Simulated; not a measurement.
# F6KCs2Mo, PBE0: a self-consistent calculation at fixed positions

Program: an electronic-structure code (development build), plane waves with its own PAW datasets. The cell is a known structure type with other elements put in, at an estimated volume. It was generated, and needn't be a real material.

## Input

Lengths are in Å, energies in eV and positions fractional. Keys for the starting density, mixing and convergence are left out.

```yaml
crystal:
  lattice:
    - [0.0, 4.739279, 4.739279]
    - [4.739279, 0.0, 4.739279]
    - [4.739279, 4.739279, 0.0]
  atoms:
    - { symbol: F, position: [0.773, 0.227, 0.227] }
    - { symbol: F, position: [0.227, 0.773, 0.227] }
    - { symbol: F, position: [0.227, 0.773, 0.773] }
    - { symbol: F, position: [0.773, 0.227, 0.773] }
    - { symbol: F, position: [0.227, 0.227, 0.773] }
    - { symbol: F, position: [0.773, 0.773, 0.227] }
    - { symbol: K, position: [0.5, 0.5, 0.5] }
    - { symbol: Cs, position: [0.25, 0.25, 0.25] }
    - { symbol: Cs, position: [0.75, 0.75, 0.75] }
    - { symbol: Mo, position: [0.0, 0.0, 0.0] }
kpoints:
  mp_grid: { grid: [2, 2, 2], shift: [0, 0, 0] }
magnetization:
  spin_polarized: false
scf:
  occupations: { method: fermi_dirac }
hamiltonian:
  pseudopotentials: { kind: paw }
  xc: pbe0
basis:
  ecutwfc: 420
```

## Result

The hybrid ran on the mesh above. Its free energy and density were then corrected to a 4×4×4 mesh, by adding the change that a PBE run showed between the two meshes.

- Free energy: -22702.3142 eV per cell, -2270.2314 eV per atom (its zero depends on the PAW datasets)
- Valence electrons: 83
- k-points at the start of the run: 3
- Spin: not polarised

Electrons near each atom are the smooth valence density's integral over a sphere (radii in Å: F 0.96, K 1.40, Cs 1.40, Mo 1.40). The spheres may overlap, only waves up to 11 Å⁻¹ are summed, and the values aren't ionic charges.

| Atom | Electrons |
|---|---|
| F 1 | 6.71 |
| F 2 | 6.71 |
| F 3 | 6.71 |
| F 4 | 6.71 |
| F 5 | 6.71 |
| F 6 | 6.71 |
| K 7 | 7.88 |
| Cs 8 | 6.68 |
| Cs 9 | 6.68 |
| Mo 10 | 12.28 |

Long-wave Fourier components of the smooth valence density, as its integral over the cell times exp(-iG·r), in electrons:

| h k l | d, Å | Re | Im |
|---|---|---|---|
| 0 0 1 | 5.472 | 9.66 | 0.00 |
| 0 1 0 | 5.472 | 9.66 | 0.00 |
| 1 0 0 | 5.472 | 9.66 | 0.00 |
| 1 1 1 | 5.472 | 9.66 | 0.00 |
| 0 1 1 | 4.739 | 19.8 | 0.00 |
| 1 0 1 | 4.739 | 19.8 | 0.00 |
| 1 1 0 | 4.739 | 19.8 | 0.00 |
| 0 1 -1 | 3.351 | 10.5 | 0.00 |
| 1 0 -1 | 3.351 | 10.5 | 0.00 |
| 1 1 2 | 3.351 | 10.5 | 0.00 |
| 1 2 1 | 3.351 | 10.5 | 0.00 |
| 1 -1 0 | 3.351 | 10.5 | 0.00 |
| 2 1 1 | 3.351 | 10.5 | 0.00 |
| 0 1 2 | 2.858 | 0.92 | 0.00 |

This state isn't known to be the ground state.
